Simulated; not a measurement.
# Na2W2S6, r2SCAN: a self-consistent calculation at fixed positions

Program: an electronic-structure code (development build), plane waves with its own PAW datasets. The cell is a known structure type with other elements put in, at an estimated volume. It was generated, and needn't be a real material.

## Input

Lengths are in Å, energies in eV and positions fractional. Keys for the starting density, mixing and convergence are left out.

```yaml
crystal:
  lattice:
    - [4.51409079, 4.51409079, 0.0]
    - [0.0, 4.51409079, 4.51409079]
    - [4.51409079, 0.0, 4.51409079]
  atoms:
    - { symbol: Na, position: [0.0, 0.0, 0.0] }
    - { symbol: Na, position: [0.5, 0.5, 0.5] }
    - { symbol: W, position: [0.25, 0.25, 0.25] }
    - { symbol: W, position: [0.75, 0.75, 0.75] }
    - { symbol: S, position: [0.0, 0.5, 0.5] }
    - { symbol: S, position: [0.5, 0.0, 0.0] }
    - { symbol: S, position: [0.0, 0.5, 0.0] }
    - { symbol: S, position: [0.5, 0.0, 0.5] }
    - { symbol: S, position: [0.0, 0.0, 0.5] }
    - { symbol: S, position: [0.5, 0.5, 0.0] }
  symmetry: { detect: false, time_reversal: true }
kpoints:
  mp_grid: { grid: [4, 4, 4], shift: [0.0, 0.0, 0.0] }
magnetization:
  spin_polarized: true
scf:
  occupations: { method: cold, width: 0.0917 }
  lower_state_search: "off"
hamiltonian:
  pseudopotentials: { kind: paw }
  xc: r2scan
basis:
  ecutwfc: 500
```

## Result

- Free energy: -29211.1843 eV per cell, -2921.1184 eV per atom (its zero depends on the PAW datasets)
- Energy extrapolated to zero smearing: -29211.1820 eV per cell
- Valence electrons: 82
- k-points at the start of the run: 36
- Spin: collinear, with every site's spin moment under 0.01 μB

Electrons near each atom are the smooth valence density's integral over a sphere (radii in Å: Na 1.40, W 1.40, S 1.32). The spheres may overlap, only waves up to 11 Å⁻¹ are summed, and the values aren't ionic charges.

| Atom | Electrons |
|---|---|
| Na 1 | 8.14 |
| Na 2 | 8.14 |
| W 3 | 13.07 |
| W 4 | 13.07 |
| S 5 | 5.71 |
| S 6 | 5.71 |
| S 7 | 5.71 |
| S 8 | 5.71 |
| S 9 | 5.71 |
| S 10 | 5.71 |

Long-wave Fourier components of the smooth valence density, as its integral over the cell times exp(-iG·r), in electrons:

| h k l | d, Å | Re | Im |
|---|---|---|---|
| 0 1 1 | 4.514 | -13.7 | 0.00 |
| 1 0 1 | 4.514 | -13.7 | 0.00 |
| 1 1 0 | 4.514 | -13.7 | 0.00 |
| 0 1 -1 | 3.192 | 23.1 | 0.00 |
| 1 0 -1 | 3.192 | 23.1 | 0.00 |
| 1 1 2 | 3.192 | 23.1 | 0.00 |
| 1 -1 0 | 3.192 | 23.1 | 0.00 |
| 1 2 1 | 3.192 | 23.1 | 0.00 |
| 2 1 1 | 3.192 | 23.1 | 0.00 |
| 0 0 2 | 2.606 | 12.3 | 0.00 |
| 0 2 0 | 2.606 | 12.3 | 0.00 |
| 2 0 0 | 2.606 | 12.3 | 0.00 |
| 2 2 2 | 2.606 | 12.3 | 0.00 |
| 0 2 2 | 2.257 | 29.3 | 0.00 |

This state isn't known to be the ground state.
